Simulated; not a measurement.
# Tl2Cr2O4, PBE with spin-orbit coupling: a self-consistent calculation at fixed positions

Program: an electronic-structure code (development build), plane waves with its own PAW datasets. The cell is a known structure type with other elements put in, at an estimated volume. It was generated, and needn't be a real material.

## Input

Lengths are in Å, energies in eV and positions fractional. Keys for the starting density, mixing and convergence are left out.

```yaml
crystal:
  lattice:
    - [0.0, 5.60835168, 0.0]
    - [3.23798556, 0.0, 0.0]
    - [-1.61899278, 0.93472226, 6.31619956]
  atoms:
    - { symbol: Tl, position: [0.42365, 0.72905, 0.4581] }
    - { symbol: Tl, position: [0.92365, 0.22905, 0.4581] }
    - { symbol: Cr, position: [0.0, 0.0, 0.0], spin: 3, spin_axis: [-0.24578, 0.1419, 0.95888] }
    - { symbol: Cr, position: [0.5, 0.5, 0.0], spin: -3, spin_axis: [-0.24578, 0.1419, 0.95888] }
    - { symbol: O, position: [0.36485, 0.90545, 0.8109] }
    - { symbol: O, position: [0.86485, 0.40545, 0.8109] }
    - { symbol: O, position: [0.1338, 0.5986, 0.1972] }
    - { symbol: O, position: [0.6338, 0.0986, 0.1972] }
kpoints:
  mp_grid: { grid: [3, 6, 3], shift: [0.0, 0.0, 0.5] }
magnetization:
  noncollinear: true
  spin_orbit: true
scf:
  occupations: { method: fermi_dirac, width: 0.0588 }
hamiltonian:
  pseudopotentials: { kind: paw_fr }
  xc: pbe
basis:
  ecutwfc: 420
```

## Result

- Free energy: -31982.6028 eV per cell, -3997.8254 eV per atom (its zero depends on the PAW datasets)
- Energy extrapolated to zero smearing: -31982.6000 eV per cell
- Valence electrons: 78
- k-points at the start of the run: 28
- Spin: spinor wavefunctions
- Total spin moment of the cell: about (0.0, 0.0, 0.0) μB

Electrons near each atom are the smooth valence density's integral over a sphere (radii in Å: Tl 1.40, Cr 1.40, O 0.95). The spheres may overlap, only waves up to 11 Å⁻¹ are summed, and the values aren't ionic charges. The spin moments are the program's own, under a smooth weight round each atom that overlaps its neighbours', so an atom can show some of a neighbour's spin and they needn't add up to the total.

| Atom | Electrons | Spin moment (x, y, z), μB |
|---|---|---|
| Tl 1 | 11.35 | 0.00, 0.00, -0.01 |
| Tl 2 | 11.35 | 0.00, 0.00, 0.01 |
| Cr 3 | 13.00 | -0.67, 0.39, 2.63 |
| Cr 4 | 13.00 | 0.67, -0.39, -2.63 |
| O 5 | 5.56 | 0.01, 0.00, -0.03 |
| O 6 | 5.56 | -0.01, 0.00, 0.03 |
| O 7 | 5.57 | -0.01, 0.00, 0.03 |
| O 8 | 5.57 | 0.01, 0.00, -0.03 |

Long-wave Fourier components of the smooth valence density, as its integral over the cell times exp(-iG·r), in electrons:

| h k l | d, Å | Re | Im |
|---|---|---|---|
| 0 0 1 | 6.316 | 11.6 | -5.88 |
| 0 0 2 | 3.158 | 17.8 | 8.06 |
| 1 1 0 | 2.774 | 22.9 | -10.3 |
| 1 -1 1 | 2.774 | 22.9 | -10.3 |
| 2 0 0 | 2.774 | 22.9 | 10.4 |
| 1 1 -1 | 2.689 | -2.90 | 11.2 |
| 1 -1 0 | 2.689 | -2.90 | 11.2 |
| 2 0 1 | 2.689 | -2.89 | -11.2 |
| 1 1 1 | 2.413 | 21.0 | 6.24 |
| 1 -1 2 | 2.413 | 21.0 | 6.24 |
| 2 0 -1 | 2.413 | 21.0 | -6.24 |
| 1 1 -2 | 2.254 | 7.98 | -9.79 |
| 1 -1 -1 | 2.254 | 7.98 | -9.79 |
| 2 0 2 | 2.254 | 8.00 | 9.80 |

This state isn't known to be the ground state.
